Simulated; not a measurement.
# Li3BaHg2, PBEsol: a self-consistent calculation at fixed positions

Program: an electronic-structure code (development build), plane waves with its own PAW datasets. The cell is a known structure type with other elements put in, at an estimated volume. It was generated, and needn't be a real material.

## Input

Lengths are in Å, energies in eV and positions fractional. Keys for the starting density, mixing and convergence are left out.

```yaml
crystal:
  lattice:
    - [4.562001, 0.0, 0.0]
    - [-2.281001, 3.950813, 0.0]
    - [0.0, 0.0, 7.222419]
  atoms:
    - { symbol: Li, position: [0.3333, 0.6667, 0.647] }
    - { symbol: Li, position: [0.6667, 0.3333, 0.353] }
    - { symbol: Li, position: [0.0, 0.0, 0.5] }
    - { symbol: Ba, position: [0.0, 0.0, 0.0] }
    - { symbol: Hg, position: [0.3333, 0.6667, 0.24492] }
    - { symbol: Hg, position: [0.6667, 0.3333, 0.75508] }
kpoints:
  mp_grid: { grid: [5, 5, 3], shift: [0.0, 0.0, 0.0] }
magnetization:
  spin_polarized: false
scf:
  occupations: { method: fermi_dirac }
  lower_state_search: "off"
hamiltonian:
  pseudopotentials: { kind: paw }
  xc: pbesol
basis:
  ecutwfc: 420
```

## Result

- Free energy: -33809.1621 eV per cell, -5634.8603 eV per atom (its zero depends on the PAW datasets)
- Energy extrapolated to zero smearing: -33809.0887 eV per cell
- Valence electrons: 59
- k-points at the start of the run: 24
- Spin: not polarised

Electrons near each atom are the smooth valence density's integral over a sphere (radii in Å: Li 1.40, Ba 1.40, Hg 1.40). The spheres may overlap, only waves up to 11 Å⁻¹ are summed, and the values aren't ionic charges.

| Atom | Electrons |
|---|---|
| Li 1 | 2.73 |
| Li 2 | 2.73 |
| Li 3 | 2.58 |
| Ba 4 | 7.47 |
| Hg 5 | 18.67 |
| Hg 6 | 18.67 |

Long-wave Fourier components of the smooth valence density, as its integral over the cell times exp(-iG·r), in electrons:

| h k l | d, Å | Re | Im |
|---|---|---|---|
| 0 0 1 | 7.222 | 3.37 | 0.00 |
| 0 1 0 | 3.951 | -9.92 | 0.00 |
| 1 0 0 | 3.951 | -9.92 | 0.00 |
| 1 -1 0 | 3.951 | -9.94 | 0.00 |
| 0 0 2 | 3.611 | -23.0 | 0.00 |
| 0 1 1 | 3.466 | 24.4 | 0.00 |
| 0 1 -1 | 3.466 | -18.2 | 0.00 |
| 1 0 1 | 3.466 | -18.2 | 0.00 |
| 1 0 -1 | 3.466 | 24.4 | 0.00 |
| 1 -1 1 | 3.466 | 24.4 | 0.00 |
| 1 -1 -1 | 3.466 | -18.2 | 0.00 |
| 0 1 2 | 2.666 | 20.1 | 0.00 |
| 0 1 -2 | 2.666 | 11.8 | 0.00 |
| 1 0 2 | 2.666 | 11.8 | 0.00 |

This state isn't known to be the ground state.
